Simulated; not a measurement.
# Si2Co2La, a composed functional: a self-consistent calculation at fixed positions

Program: an electronic-structure code (development build), plane waves with its own PAW datasets. The cell is disordered. It was generated, and needn't be a real material.

## Input

Lengths are in Å, energies in eV and positions fractional. Keys for the starting density, mixing and convergence are left out.

```yaml
crystal:
  lattice:
    - [4.458624, -0.094162, -0.752363]
    - [-0.174076, 4.412206, 0.629459]
    - [0.32625, 0.63952, 4.42275]
  atoms:
    - { symbol: Si, position: [0.095857, 0.863925, 0.947104] }
    - { symbol: Si, position: [0.706206, 0.674432, 0.221056] }
    - { symbol: Co, position: [0.157012, 0.541373, 0.520271] }
    - { symbol: Co, position: [0.928716, 0.339862, 0.009541] }
    - { symbol: La, position: [0.57249, 0.062173, 0.573181] }
kpoints:
  mp_grid: { grid: [4, 4, 4], shift: [0.0, 0.0, 0.5] }
magnetization:
  spin_polarized: false
scf:
  occupations: { method: fermi_dirac }
  lower_state_search: "off"
hamiltonian:
  pseudopotentials: { kind: paw }
  xc: { exchange: { slater: 0.4, pbe: 0.6 }, correlation: lyp }
basis:
  ecutwfc: 420
```

## Result

- Free energy: -17567.4236 eV per cell, -3513.4847 eV per atom (its zero depends on the PAW datasets)
- Energy extrapolated to zero smearing: -17567.3245 eV per cell
- Valence electrons: 53
- k-points at the start of the run: 32
- Spin: not polarised

Electrons near each atom are the smooth valence density's integral over a sphere (radii in Å: Si 1.40, Co 1.39, La 1.40). The spheres may overlap, only waves up to 11 Å⁻¹ are summed, and the values aren't ionic charges.

| Atom | Electrons |
|---|---|
| Si 1 | 3.67 |
| Si 2 | 3.71 |
| Co 3 | 16.66 |
| Co 4 | 16.82 |
| La 5 | 8.49 |

Long-wave Fourier components of the smooth valence density, as its integral over the cell times exp(-iG·r), in electrons:

| h k l | d, Å | Re | Im |
|---|---|---|---|
| 1 0 0 | 4.494 | 16.6 | -1.97 |
| 0 0 1 | 4.292 | -3.26 | 2.42 |
| 0 1 0 | 4.277 | -15.5 | -7.45 |
| 0 1 1 | 3.551 | 3.09 | -9.81 |
| 1 0 -1 | 3.228 | 6.88 | 15.2 |
| 1 -1 0 | 3.193 | -23.8 | 14.2 |
| 1 1 0 | 3.012 | -7.95 | 1.97 |
| 1 0 1 | 2.993 | 10.5 | 13.1 |
| 1 -1 -1 | 2.950 | 3.15 | 0.37 |
| 0 1 -1 | 2.687 | 2.70 | -12.1 |
| 1 1 1 | 2.647 | 1.09 | -25.2 |
| 1 1 -1 | 2.317 | 6.65 | -21.5 |
| 1 -1 1 | 2.295 | 0.43 | -3.58 |
| 2 0 0 | 2.247 | 3.59 | -3.48 |

This state isn't known to be the ground state.
